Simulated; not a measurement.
# CuHg2Ti, r2SCAN: a self-consistent calculation at fixed positions

Program: an electronic-structure code (development build), plane waves with its own PAW datasets. The cell is disordered. It was generated, and needn't be a real material.

## Input

Lengths are in Å, energies in eV and positions fractional. Keys for the starting density, mixing and convergence are left out.

```yaml
crystal:
  lattice:
    - [3.753603, 0.617536, -0.071876]
    - [0.094959, 4.097003, 0.304032]
    - [0.027329, 0.179686, 4.123275]
  atoms:
    - { symbol: Cu, position: [0.322601, 0.920641, 0.007741] }
    - { symbol: Hg, position: [0.457689, 0.295103, 0.52745] }
    - { symbol: Hg, position: [0.993407, 0.86283, 0.514483] }
    - { symbol: Ti, position: [0.904323, 0.478597, 0.071596] }
kpoints:
  mp_grid: { grid: [5, 5, 5], shift: [0.0, 0.0, 0.5] }
magnetization:
  spin_polarized: false
scf:
  occupations: { method: fermi_dirac }
  lower_state_search: "off"
hamiltonian:
  pseudopotentials: { kind: paw }
  xc: r2scan
basis:
  ecutwfc: 500
```

## Result

- Free energy: -36788.5346 eV per cell, -9197.1337 eV per atom (its zero depends on the PAW datasets)
- Energy extrapolated to zero smearing: -36788.4800 eV per cell
- Valence electrons: 71
- k-points at the start of the run: 63
- Spin: not polarised

Electrons near each atom are the smooth valence density's integral over a sphere (radii in Å: Cu 1.40, Hg 1.40, Ti 1.40). The spheres may overlap, only waves up to 11 Å⁻¹ are summed, and the values aren't ionic charges.

| Atom | Electrons |
|---|---|
| Cu 1 | 18.97 |
| Hg 2 | 19.07 |
| Hg 3 | 19.19 |
| Ti 4 | 11.01 |

Long-wave Fourier components of the smooth valence density, as its integral over the cell times exp(-iG·r), in electrons:

| h k l | d, Å | Re | Im |
|---|---|---|---|
| 0 0 1 | 4.097 | -5.98 | -0.68 |
| 0 1 0 | 4.010 | 11.1 | 3.55 |
| 1 0 0 | 3.739 | 0.50 | -12.7 |
| 0 1 1 | 3.056 | 2.72 | 11.3 |
| 1 1 0 | 3.029 | 3.23 | 3.01 |
| 1 0 -1 | 2.800 | -3.18 | -3.64 |
| 1 0 1 | 2.725 | -0.13 | -9.64 |
| 0 1 -1 | 2.708 | 1.02 | 5.57 |
| 1 1 1 | 2.520 | -15.3 | -33.1 |
| 1 -1 0 | 2.513 | -3.69 | -27.1 |
| 1 1 -1 | 2.359 | -4.80 | -35.9 |
| 1 -1 -1 | 2.238 | -25.8 | 0.94 |
| 1 -1 1 | 2.058 | -22.7 | 7.52 |
| 0 0 2 | 2.049 | 30.0 | -9.19 |

This state isn't known to be the ground state.
